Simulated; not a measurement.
# I2B2, PBE: a self-consistent calculation at fixed positions

Program: an electronic-structure code (development build), plane waves with its own PAW datasets. The cell is a known structure type with other elements put in, then strained and with its atoms displaced. It was generated, and needn't be a real material.

## Input

Lengths are in Å, energies in eV and positions fractional. Keys for the starting density, mixing and convergence are left out.

```yaml
crystal:
  lattice:
    - [3.150049, -0.047883, -0.002322]
    - [-0.047883, 3.176466, -0.000954]
    - [-0.002466, -0.001013, 3.376719]
  atoms:
    - { symbol: I, position: [0.026708, 0.473078, 0.555702] }
    - { symbol: I, position: [0.484176, 0.001323, 0.489564] }
    - { symbol: B, position: [0.106774, 0.07113, 0.024267] }
    - { symbol: B, position: [0.453905, 0.461328, 0.947691] }
kpoints:
  mp_grid: { grid: [6, 6, 5], shift: [0.0, 0.0, 0.0] }
magnetization:
  spin_polarized: false
scf:
  occupations: { method: fermi_dirac }
  lower_state_search: "off"
hamiltonian:
  pseudopotentials: { kind: paw }
  xc: pbe
basis:
  ecutwfc: 420
```

## Result

- Free energy: -15301.6719 eV per cell, -3825.4180 eV per atom (its zero depends on the PAW datasets)
- Energy extrapolated to zero smearing: -15301.6468 eV per cell
- Valence electrons: 40
- k-points at the start of the run: 92
- Spin: not polarised

Electrons near each atom are the smooth valence density's integral over a sphere (radii in Å: I 1.40, B 1.15). The spheres may overlap, only waves up to 11 Å⁻¹ are summed, and the values aren't ionic charges.

| Atom | Electrons |
|---|---|
| I 1 | 17.73 |
| I 2 | 17.62 |
| B 3 | 4.16 |
| B 4 | 4.20 |

Long-wave Fourier components of the smooth valence density, as its integral over the cell times exp(-iG·r), in electrons:

| h k l | d, Å | Re | Im |
|---|---|---|---|
| 0 0 1 | 3.377 | -18.1 | 3.37 |
| 0 1 0 | 3.175 | 0.04 | -2.94 |
| 1 0 0 | 3.149 | -0.38 | -4.25 |
| 0 1 -1 | 2.314 | -1.06 | 4.28 |
| 0 1 1 | 2.312 | -0.10 | -2.87 |
| 1 0 -1 | 2.305 | -0.02 | -1.48 |
| 1 0 1 | 2.301 | 0.81 | 3.87 |
| 1 -1 0 | 2.271 | -12.8 | 1.54 |
| 1 1 0 | 2.203 | -13.5 | -0.98 |
| 1 -1 -1 | 1.885 | 12.9 | 0.12 |
| 1 -1 1 | 1.884 | 11.4 | -2.72 |
| 1 1 -1 | 1.846 | 11.9 | 1.86 |
| 1 1 1 | 1.844 | 11.4 | -1.12 |
| 0 0 2 | 1.688 | 9.53 | -2.53 |

This state isn't known to be the ground state.
